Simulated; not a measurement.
# Rb2MoNaF6, r2SCAN +U: a self-consistent calculation at fixed positions

Program: an electronic-structure code (development build), plane waves with its own PAW datasets. The cell is strained, with displaced atoms. It was generated, and needn't be a real material.

## Input

Lengths are in Å, energies in eV and positions fractional. Keys for the starting density, mixing and convergence are left out.

```yaml
crystal:
  lattice:
    - [-0.046282, 4.37014, 4.467953]
    - [4.420619, -0.067915, 4.489586]
    - [4.29068, 4.261833, 0.062025]
  atoms:
    - { symbol: Rb, position: [0.237717, 0.251365, 0.244454] }
    - { symbol: Rb, position: [0.75527, 0.760342, 0.721351] }
    - { symbol: Mo, position: [0.00893, 0.975808, 0.980165] }
    - { symbol: Na, position: [0.483783, 0.514552, 0.493018] }
    - { symbol: F, position: [0.756984, 0.249696, 0.216573] }
    - { symbol: F, position: [0.232028, 0.752503, 0.245961] }
    - { symbol: F, position: [0.232116, 0.773746, 0.757381] }
    - { symbol: F, position: [0.767013, 0.230569, 0.765173] }
    - { symbol: F, position: [0.230626, 0.25009, 0.758829] }
    - { symbol: F, position: [0.771062, 0.767273, 0.231927] }
kpoints:
  mp_grid: { grid: [4, 4, 4], shift: [0.5, 0.5, 0.5] }
magnetization:
  spin_polarized: false
scf:
  occupations: { method: gaussian, width: 0.0128 }
  lower_state_search: "off"
hamiltonian:
  pseudopotentials: { kind: paw }
  xc: r2scan
  hubbard:
    projectors: all-electron-ortho-atomic
    sites: [{ species: Mo, l: d, u_eff: 1.37 }]
basis:
  ecutwfc: 500
```

## Result

- Free energy: -17878.6146 eV per cell, -1787.8615 eV per atom (its zero depends on the PAW datasets)
- Energy extrapolated to zero smearing: -17878.6129 eV per cell
- Valence electrons: 83
- k-points at the start of the run: 32
- Spin: not polarised

Electrons near each atom are the smooth valence density's integral over a sphere (radii in Å: Rb 1.40, Mo 1.40, Na 1.40, F 0.96). The spheres may overlap, only waves up to 11 Å⁻¹ are summed, and the values aren't ionic charges.

| Atom | Electrons |
|---|---|
| Rb 1 | 7.45 |
| Rb 2 | 7.45 |
| Mo 3 | 12.88 |
| Na 4 | 8.38 |
| F 5 | 6.71 |
| F 6 | 6.74 |
| F 7 | 6.80 |
| F 8 | 6.75 |
| F 9 | 6.71 |
| F 10 | 6.76 |

Eigenvalues of the Hubbard occupation matrices (for one spin):

- Mo 3 4d: 0.14 0.21 0.23 0.57 0.99

Long-wave Fourier components of the smooth valence density, as its integral over the cell times exp(-iG·r), in electrons:

| h k l | d, Å | Re | Im |
|---|---|---|---|
| 0 1 0 | 5.155 | 5.95 | 2.14 |
| 1 0 0 | 5.123 | 7.98 | -1.32 |
| 1 1 1 | 5.048 | 6.85 | 1.78 |
| 0 0 1 | 4.954 | 5.49 | 0.94 |
| 1 1 0 | 4.447 | 18.5 | 2.20 |
| 0 1 1 | 4.375 | 18.5 | 1.39 |
| 1 0 1 | 4.347 | 18.4 | 2.43 |
| 1 2 1 | 3.149 | 12.1 | 5.33 |
| 1 -1 0 | 3.148 | 12.5 | 0.05 |
| 2 1 1 | 3.124 | 12.4 | 4.37 |
| 0 1 -1 | 3.094 | 11.8 | -3.73 |
| 1 0 -1 | 3.089 | 12.3 | -0.45 |
| 1 1 2 | 3.023 | 11.5 | 3.73 |
| 1 2 0 | 2.689 | -2.06 | 2.42 |

This state isn't known to be the ground state.
